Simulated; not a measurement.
# OCl6K2, a composed functional: a self-consistent calculation at fixed positions

Program: an electronic-structure code (development build), plane waves with its own PAW datasets. The cell is a known structure type with other elements put in, then strained and with its atoms displaced. It was generated, and needn't be a real material.

## Input

Lengths are in Å, energies in eV and positions fractional. Keys for the starting density, mixing and convergence are left out.

```yaml
crystal:
  lattice:
    - [-0.028621, 4.97268, 5.128643]
    - [4.987103, 0.015814, 5.084207]
    - [4.826647, 4.767789, 0.17627]
  atoms:
    - { symbol: O, position: [0.964013, 0.008426, 0.027626] }
    - { symbol: Cl, position: [0.736525, 0.249345, 0.262504] }
    - { symbol: Cl, position: [0.237564, 0.762101, 0.205057] }
    - { symbol: Cl, position: [0.270032, 0.768912, 0.730722] }
    - { symbol: Cl, position: [0.796615, 0.218915, 0.758347] }
    - { symbol: Cl, position: [0.2496, 0.231718, 0.739499] }
    - { symbol: Cl, position: [0.777243, 0.741307, 0.275292] }
    - { symbol: K, position: [0.283356, 0.231662, 0.258481] }
    - { symbol: K, position: [0.732272, 0.757455, 0.767938] }
kpoints:
  mp_grid: { grid: [3, 3, 4], shift: [0.0, 0.5, 0.0] }
magnetization:
  spin_polarized: false
scf:
  occupations: { method: methfessel_paxton, width: 0.2547 }
  lower_state_search: "off"
hamiltonian:
  pseudopotentials: { kind: paw }
  xc:
    exchange: { pbe: { weight: 1.0, kappa: 1.279, mu: 0.1265 } }
    correlation: pbe
basis:
  ecutwfc: 420
```

## Result

- Free energy: -9949.0779 eV per cell, -1105.4531 eV per atom (its zero depends on the PAW datasets)
- Energy extrapolated to zero smearing: -9949.0867 eV per cell
- Valence electrons: 66
- k-points at the start of the run: 19
- Spin: not polarised

Electrons near each atom are the smooth valence density's integral over a sphere (radii in Å: O 0.95, Cl 1.28, K 1.40). The spheres may overlap, only waves up to 11 Å⁻¹ are summed, and the values aren't ionic charges.

| Atom | Electrons |
|---|---|
| O 1 | 5.13 |
| Cl 2 | 5.98 |
| Cl 3 | 6.01 |
| Cl 4 | 6.00 |
| Cl 5 | 6.02 |
| Cl 6 | 6.01 |
| Cl 7 | 5.98 |
| K 8 | 7.80 |
| K 9 | 7.79 |

Long-wave Fourier components of the smooth valence density, as its integral over the cell times exp(-iG·r), in electrons:

| h k l | d, Å | Re | Im |
|---|---|---|---|
| 1 0 0 | 5.803 | 4.82 | 0.88 |
| 1 1 1 | 5.752 | 12.1 | -0.09 |
| 0 1 0 | 5.732 | 9.20 | -0.15 |
| 0 0 1 | 5.487 | 5.12 | -0.60 |
| 1 1 0 | 5.013 | 2.00 | -0.26 |
| 0 1 1 | 4.917 | 1.84 | 2.17 |
| 1 0 1 | 4.856 | 2.79 | 0.64 |
| 2 1 1 | 3.570 | 8.05 | 0.09 |
| 1 2 1 | 3.560 | 7.74 | 0.71 |
| 1 -1 0 | 3.525 | 7.36 | -0.03 |
| 1 0 -1 | 3.462 | 6.79 | 1.04 |
| 0 1 -1 | 3.411 | 7.60 | 0.58 |
| 1 1 2 | 3.389 | 7.34 | -4.55 |
| 2 2 1 | 3.060 | 3.83 | 0.81 |

This state isn't known to be the ground state.
